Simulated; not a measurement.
# Cr4Pr2Si4, PBE: a self-consistent calculation at fixed positions

Program: an electronic-structure code (development build), plane waves with its own PAW datasets. The cell is a known structure type with other elements put in, at an estimated volume. It was generated, and needn't be a real material.

## Input

Lengths are in Å, energies in eV and positions fractional. Keys for the starting density, mixing and convergence are left out.

```yaml
crystal:
  lattice:
    - [4.19565054, 4.19565054, 0.0]
    - [6.29347632, 2.09782578, -5.05427187]
    - [2.09782578, 6.29347632, -5.05427187]
  atoms:
    - { symbol: Cr, position: [0.25, 0.0, 0.5], spin: -0.09 }
    - { symbol: Cr, position: [0.75, 0.5, 0.0], spin: -0.09 }
    - { symbol: Cr, position: [0.25, 0.5, 0.0], spin: -0.09 }
    - { symbol: Cr, position: [0.75, 0.0, 0.5], spin: 0.09 }
    - { symbol: Pr, position: [0.0, 0.0, 0.0], spin: -2.0 }
    - { symbol: Pr, position: [0.5, 0.5, 0.5], spin: 2.0 }
    - { symbol: Si, position: [0.25, 0.125, 0.125] }
    - { symbol: Si, position: [0.75, 0.625, 0.625] }
    - { symbol: Si, position: [0.25, 0.375, 0.375] }
    - { symbol: Si, position: [0.75, 0.875, 0.875] }
kpoints:
  mp_grid: { grid: [5, 4, 4], shift: [0.5, 0.0, 0.0] }
magnetization:
  spin_polarized: true
scf:
  occupations: { method: fermi_dirac }
  lower_state_search: "off"
hamiltonian:
  pseudopotentials: { kind: paw }
  xc: pbe
basis:
  ecutwfc: 420
```

## Result

- Free energy: -29927.3613 eV per cell, -2992.7361 eV per atom (its zero depends on the PAW datasets)
- Valence electrons: 98
- Spin: collinear
- Total spin moment of the cell: about 0.0 μB

Electrons near each atom are the smooth valence density's integral over a sphere (radii in Å: Cr 1.40, Pr 1.40, Si 1.40). The spheres may overlap, only waves up to 11 Å⁻¹ are summed, and the values aren't ionic charges. The spin moments are the program's own, from other spheres that don't overlap.

| Atom | Electrons | Spin moment, μB |
|---|---|---|
| Cr 1 | 13.46 | -2.23 |
| Cr 2 | 13.46 | -2.23 |
| Cr 3 | 13.46 | 2.23 |
| Cr 4 | 13.46 | 2.23 |
| Pr 5 | 10.41 | -1.97 |
| Pr 6 | 10.41 | 1.97 |
| Si 7 | 3.64 | 0.00 |
| Si 8 | 3.64 | 0.00 |
| Si 9 | 3.64 | 0.00 |
| Si 10 | 3.64 | 0.00 |

Long-wave Fourier components of the smooth valence density, as its integral over the cell times exp(-iG·r), in electrons:

| h k l | d, Å | Re | Im |
|---|---|---|---|
| 0 1 1 | 5.054 | -29.3 | 0.00 |
| 1 0 1 | 3.875 | 9.77 | 0.00 |
| 1 1 0 | 3.875 | 9.77 | 0.00 |
| 1 1 2 | 3.875 | 9.77 | 0.00 |
| 1 2 1 | 3.875 | 9.77 | 0.00 |
| 2 2 2 | 2.967 | -22.0 | 0.00 |
| 0 1 -1 | 2.967 | -22.0 | 0.00 |
| 1 3 2 | 2.627 | 11.1 | 0.00 |
| 1 -1 0 | 2.627 | 11.1 | 0.00 |
| 1 0 -1 | 2.627 | 11.1 | 0.00 |
| 1 2 3 | 2.627 | 11.1 | 0.00 |
| 2 1 1 | 2.559 | 41.8 | 0.00 |
| 2 3 3 | 2.559 | 41.8 | 0.00 |
| 0 2 0 | 2.559 | 41.8 | 0.00 |

This state isn't known to be the ground state. An open f shell has many self-consistent states, and a run often ends in a higher one.
